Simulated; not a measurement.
# Cu4Cl4Br, r2SCAN: a self-consistent calculation at fixed positions

Program: an electronic-structure code (development build), plane waves with its own PAW datasets. The cell is a crystal's, with a point defect. It was generated, and needn't be a real material.

## Input

Lengths are in Å, energies in eV and positions fractional. Keys for the starting density, mixing and convergence are left out.

```yaml
crystal:
  lattice:
    - [-2.890151, 0.003376, 2.865832]
    - [2.87541, -5.748823, 2.844339]
    - [2.840297, 5.720463, 2.82273]
  atoms:
    - { symbol: Cu, position: [0.014888, 0.96887, 0.965334] }
    - { symbol: Cu, position: [0.988664, 0.520166, 0.49298] }
    - { symbol: Cu, position: [0.496196, 0.005997, 0.488746] }
    - { symbol: Cu, position: [0.539602, 0.525105, 0.004925] }
    - { symbol: Cl, position: [0.023524, 0.144039, 0.361612] }
    - { symbol: Cl, position: [0.027445, 0.63621, 0.891459] }
    - { symbol: Cl, position: [0.482443, 0.127229, 0.889871] }
    - { symbol: Cl, position: [0.462515, 0.639793, 0.407515] }
    - { symbol: Br, position: [0.545293, 0.348441, 0.32658] }
kpoints:
  mp_grid: { grid: [5, 3, 3], shift: [0.0, 0.0, 0.0] }
magnetization:
  spin_polarized: false
scf:
  occupations: { method: cold, width: 0.0161 }
  lower_state_search: "off"
hamiltonian:
  pseudopotentials: { kind: paw }
  xc: r2scan
basis:
  ecutwfc: 500
```

## Result

- Free energy: -33648.1047 eV per cell, -3738.6783 eV per atom (its zero depends on the PAW datasets)
- Energy extrapolated to zero smearing: -33648.1046 eV per cell
- Valence electrons: 111
- k-points at the start of the run: 23
- Spin: not polarised

Electrons near each atom are the smooth valence density's integral over a sphere (radii in Å: Cu 1.40, Cl 1.28, Br 1.40). The spheres may overlap, only waves up to 11 Å⁻¹ are summed, and the values aren't ionic charges.

| Atom | Electrons |
|---|---|
| Cu 1 | 18.38 |
| Cu 2 | 18.68 |
| Cu 3 | 18.18 |
| Cu 4 | 18.19 |
| Cl 5 | 6.35 |
| Cl 6 | 6.29 |
| Cl 7 | 6.23 |
| Cl 8 | 6.68 |
| Br 9 | 6.84 |

Long-wave Fourier components of the smooth valence density, as its integral over the cell times exp(-iG·r), in electrons:

| h k l | d, Å | Re | Im |
|---|---|---|---|
| 0 1 0 | 6.610 | -3.05 | 3.18 |
| 0 0 1 | 6.566 | -2.64 | -4.12 |
| 0 1 -1 | 5.734 | 7.41 | -0.03 |
| 1 0 0 | 4.070 | -3.57 | 1.26 |
| 0 1 1 | 4.024 | -3.23 | 10.5 |
| 1 -1 0 | 3.478 | -0.19 | -12.6 |
| 1 0 -1 | 3.469 | 1.19 | -4.63 |
| 0 2 -1 | 3.463 | -1.70 | 1.34 |
| 1 1 0 | 3.454 | 1.46 | -1.26 |
| 1 0 1 | 3.450 | 3.34 | 7.60 |
| 0 1 -2 | 3.444 | -3.14 | 3.20 |
| 1 -1 1 | 3.321 | 56.8 | -12.5 |
| 1 1 -1 | 3.317 | 56.3 | 6.49 |
| 0 2 0 | 3.305 | 54.8 | -16.1 |

This state isn't known to be the ground state.
